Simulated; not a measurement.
# CTlK3, r2SCAN: a self-consistent calculation at fixed positions

Program: an electronic-structure code (development build), plane waves with its own PAW datasets. The cell is disordered. It was generated, and needn't be a real material.

## Input

Lengths are in Å, energies in eV and positions fractional. Keys for the starting density, mixing and convergence are left out.

```yaml
crystal:
  lattice:
    - [5.220626, -0.044061, 0.515547]
    - [-0.92763, 5.826651, -1.509769]
    - [-0.230281, 0.263285, 4.842527]
  atoms:
    - { symbol: C, position: [0.183533, 0.280014, 0.81933] }
    - { symbol: Tl, position: [0.119675, 0.254153, 0.333742] }
    - { symbol: K, position: [0.765363, 0.467474, 0.019971] }
    - { symbol: K, position: [0.058861, 0.827718, 0.607885] }
    - { symbol: K, position: [0.526645, 0.946128, 0.12176] }
kpoints:
  mp_grid: { grid: [4, 3, 4], shift: [0.0, 0.5, 0.5] }
magnetization:
  spin_polarized: false
scf:
  occupations: { method: gaussian, width: 0.08 }
  lower_state_search: "off"
hamiltonian:
  pseudopotentials: { kind: paw }
  xc: r2scan
basis:
  ecutwfc: 500
```

## Result

- Free energy: -16332.6132 eV per cell, -3266.5226 eV per atom (its zero depends on the PAW datasets)
- Energy extrapolated to zero smearing: -16332.6096 eV per cell
- Valence electrons: 44
- k-points at the start of the run: 24
- Spin: not polarised

Electrons near each atom are the smooth valence density's integral over a sphere (radii in Å: C 1.06, Tl 1.40, K 1.40). The spheres may overlap, only waves up to 11 Å⁻¹ are summed, and the values aren't ionic charges.

| Atom | Electrons |
|---|---|
| C 1 | 3.28 |
| Tl 2 | 11.40 |
| K 3 | 7.91 |
| K 4 | 7.91 |
| K 5 | 7.87 |

Long-wave Fourier components of the smooth valence density, as its integral over the cell times exp(-iG·r), in electrons:

| h k l | d, Å | Re | Im |
|---|---|---|---|
| 0 1 0 | 5.886 | 2.16 | -7.17 |
| 1 0 0 | 5.156 | 9.31 | -4.74 |
| 0 0 1 | 4.768 | 2.80 | -6.75 |
| 1 -1 0 | 4.273 | 2.15 | -0.55 |
| 0 1 -1 | 4.087 | 2.90 | 1.02 |
| 1 1 0 | 3.576 | -8.91 | -9.32 |
| 1 0 1 | 3.529 | -9.86 | 12.6 |
| 1 0 -1 | 3.472 | -10.2 | 6.47 |
| 1 -1 1 | 3.441 | 1.11 | 0.14 |
| 0 1 1 | 3.413 | -10.0 | -2.45 |
| 1 1 -1 | 3.008 | 2.53 | -13.9 |
| 1 -1 -1 | 2.974 | -14.0 | -2.36 |
| 0 2 0 | 2.943 | -2.99 | 10.1 |
| 1 -2 0 | 2.777 | -10.9 | 10.4 |

This state isn't known to be the ground state.
